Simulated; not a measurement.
# Au4Sr2O8, a composed functional: a self-consistent calculation at fixed positions

Program: an electronic-structure code (development build), plane waves with its own PAW datasets. The cell is a slab in vacuum. It was generated, and needn't be a real material.

## Input

Lengths are in Å, energies in eV and positions fractional. Keys for the starting density, mixing and convergence are left out.

```yaml
crystal:
  lattice:
    - [6.044096, 0.0, 0.0]
    - [-0.210267, -6.233688, 0.0]
    - [0.0, 0.0, 21.63299117]
  atoms:
    - { symbol: Au, position: [0.880474, 0.90768, 0.56448436] }
    - { symbol: Au, position: [0.664159, 0.14669, 0.45862477] }
    - { symbol: Au, position: [0.930553, 0.388915, 0.57367045] }
    - { symbol: Au, position: [0.156846, 0.12113, 0.45773626] }
    - { symbol: Sr, position: [0.402011, 0.685678, 0.51071844] }
    - { symbol: Sr, position: [0.875951, 0.682109, 0.39291839] }
    - { symbol: O, position: [0.559582, 0.409519, 0.42249173] }
    - { symbol: O, position: [0.638083, 0.299884, 0.53488781] }
    - { symbol: O, position: [0.247156, 0.877023, 0.42269927] }
    - { symbol: O, position: [0.171, 0.983222, 0.53410274] }
    - { symbol: O, position: [0.795457, 0.876112, 0.49195504] }
    - { symbol: O, position: [0.160817, 0.494111, 0.59749503] }
    - { symbol: O, position: [0.071068, 0.446676, 0.48950037] }
    - { symbol: O, position: [0.635166, 0.812498, 0.60708161] }
kpoints:
  mp_grid: { grid: [3, 3, 1], shift: [0.0, 0.5, 0.0] }
magnetization:
  spin_polarized: false
scf:
  occupations: { method: fermi_dirac }
  lower_state_search: "off"
hamiltonian:
  pseudopotentials: { kind: paw }
  xc: { exchange: r2scan, correlation: pbe }
efield:
  axis: 3
  dipole_correction: true
  amplitude: -0.165
basis:
  ecutwfc: 500
```

## Result

- Free energy: -64285.1291 eV per cell, -4591.7949 eV per atom (its zero depends on the PAW datasets)
- Energy extrapolated to zero smearing: -64285.0434 eV per cell
- Valence electrons: 144
- k-points at the start of the run: 5
- Spin: not polarised

Electrons near each atom are the smooth valence density's integral over a sphere (radii in Å: Au 1.40, Sr 1.40, O 0.95). The spheres may overlap, only waves up to 11 Å⁻¹ are summed, and the values aren't ionic charges.

| Atom | Electrons |
|---|---|
| Au 1 | 19.09 |
| Au 2 | 18.25 |
| Au 3 | 18.86 |
| Au 4 | 18.41 |
| Sr 5 | 8.08 |
| Sr 6 | 7.96 |
| O 7 | 5.62 |
| O 8 | 5.67 |
| O 9 | 5.76 |
| O 10 | 5.80 |
| O 11 | 6.05 |
| O 12 | 5.96 |
| O 13 | 5.60 |
| O 14 | 5.63 |

Long-wave Fourier components of the smooth valence density, as the integral over the cell of the density times exp(-iG·r), in electrons:

| h k l | d, Å | Re | Im |
|---|---|---|---|
| 0 0 1 | 21.633 | -132 | 4.27 |
| 0 0 2 | 10.816 | 98.6 | -6.88 |
| 0 0 3 | 7.211 | -55.9 | 6.63 |
| 0 1 0 | 6.234 | 15.3 | -8.80 |
| 1 0 0 | 6.041 | 26.0 | 17.5 |
| 0 1 1 | 5.990 | -18.9 | 5.36 |
| 0 1 -1 | 5.990 | -12.7 | 14.9 |
| 1 0 1 | 5.818 | -28.3 | -6.50 |
| 1 0 -1 | 5.818 | -17.9 | -23.5 |
| 0 0 4 | 5.408 | 15.7 | -3.25 |
| 0 1 2 | 5.401 | 23.5 | -4.07 |
| 0 1 -2 | 5.401 | 10.4 | -21.9 |
| 1 0 2 | 5.274 | 25.1 | -7.19 |
| 1 0 -2 | 5.274 | 5.64 | 24.2 |

This state isn't known to be the ground state.
